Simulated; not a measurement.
# Cl6B2, r2SCAN: a self-consistent calculation at fixed positions

Program: an electronic-structure code (development build), plane waves with its own PAW datasets. The cell is a known structure type with other elements put in, then strained and with its atoms displaced. It was generated, and needn't be a real material.

## Input

Lengths are in Å, energies in eV and positions fractional. Keys for the starting density, mixing and convergence are left out.

```yaml
crystal:
  lattice:
    - [6.056541, -0.000239, 0.016217]
    - [-3.028478, 5.232591, -0.012856]
    - [0.017377, -0.005874, 6.489286]
  atoms:
    - { symbol: Cl, position: [0.321823, 0.994911, 0.244978] }
    - { symbol: Cl, position: [0.36994, 0.326767, 0.731315] }
    - { symbol: Cl, position: [0.990502, 0.348952, 0.244497] }
    - { symbol: Cl, position: [0.682555, 0.99599, 0.75448] }
    - { symbol: Cl, position: [0.696726, 0.684582, 0.236585] }
    - { symbol: Cl, position: [0.99812, 0.702308, 0.724624] }
    - { symbol: B, position: [0.35, 0.689172, 0.242792] }
    - { symbol: B, position: [0.685336, 0.340295, 0.785139] }
kpoints:
  mp_grid: { grid: [4, 4, 3], shift: [0.0, 0.5, 0.0] }
magnetization:
  spin_polarized: false
scf:
  occupations: { method: fermi_dirac }
  lower_state_search: "off"
hamiltonian:
  pseudopotentials: { kind: paw }
  xc: r2scan
total_charge: -2
basis:
  ecutwfc: 500
```

## Result

- Free energy: -6811.0557 eV per cell, -851.3820 eV per atom (its zero depends on the PAW datasets)
- Energy extrapolated to zero smearing: -6810.9306 eV per cell
- Valence electrons: 50
- k-points at the start of the run: 24
- Spin: not polarised

Electrons near each atom are the smooth valence density's integral over a sphere (radii in Å: Cl 1.28, B 1.15). The spheres may overlap, only waves up to 11 Å⁻¹ are summed, and the values aren't ionic charges.

| Atom | Electrons |
|---|---|
| Cl 1 | 6.28 |
| Cl 2 | 6.31 |
| Cl 3 | 6.21 |
| Cl 4 | 6.23 |
| Cl 5 | 6.21 |
| Cl 6 | 6.24 |
| B 7 | 2.46 |
| B 8 | 2.55 |

Long-wave Fourier components of the smooth valence density, as its integral over the cell times exp(-iG·r), in electrons:

| h k l | d, Å | Re | Im |
|---|---|---|---|
| 0 0 1 | 6.489 | 0.12 | -0.15 |
| 1 -1 0 | 5.242 | -1.32 | -2.69 |
| 1 0 0 | 5.242 | -1.31 | 2.02 |
| 0 1 0 | 5.232 | -0.57 | 1.52 |
| 1 -1 1 | 4.089 | 2.97 | 2.39 |
| 1 0 1 | 4.085 | -4.16 | -0.08 |
| 0 1 -1 | 4.077 | -3.02 | -1.27 |
| 1 0 -1 | 4.070 | 2.75 | 2.47 |
| 0 1 1 | 4.070 | 3.45 | 0.52 |
| 1 -1 -1 | 4.067 | -3.94 | -1.16 |
| 0 0 2 | 3.245 | -25.0 | -2.43 |
| 2 -1 0 | 3.028 | -9.41 | 0.81 |
| 1 -2 0 | 3.023 | -6.90 | -0.66 |
| 1 1 0 | 3.023 | -7.27 | 0.81 |

This state isn't known to be the ground state.
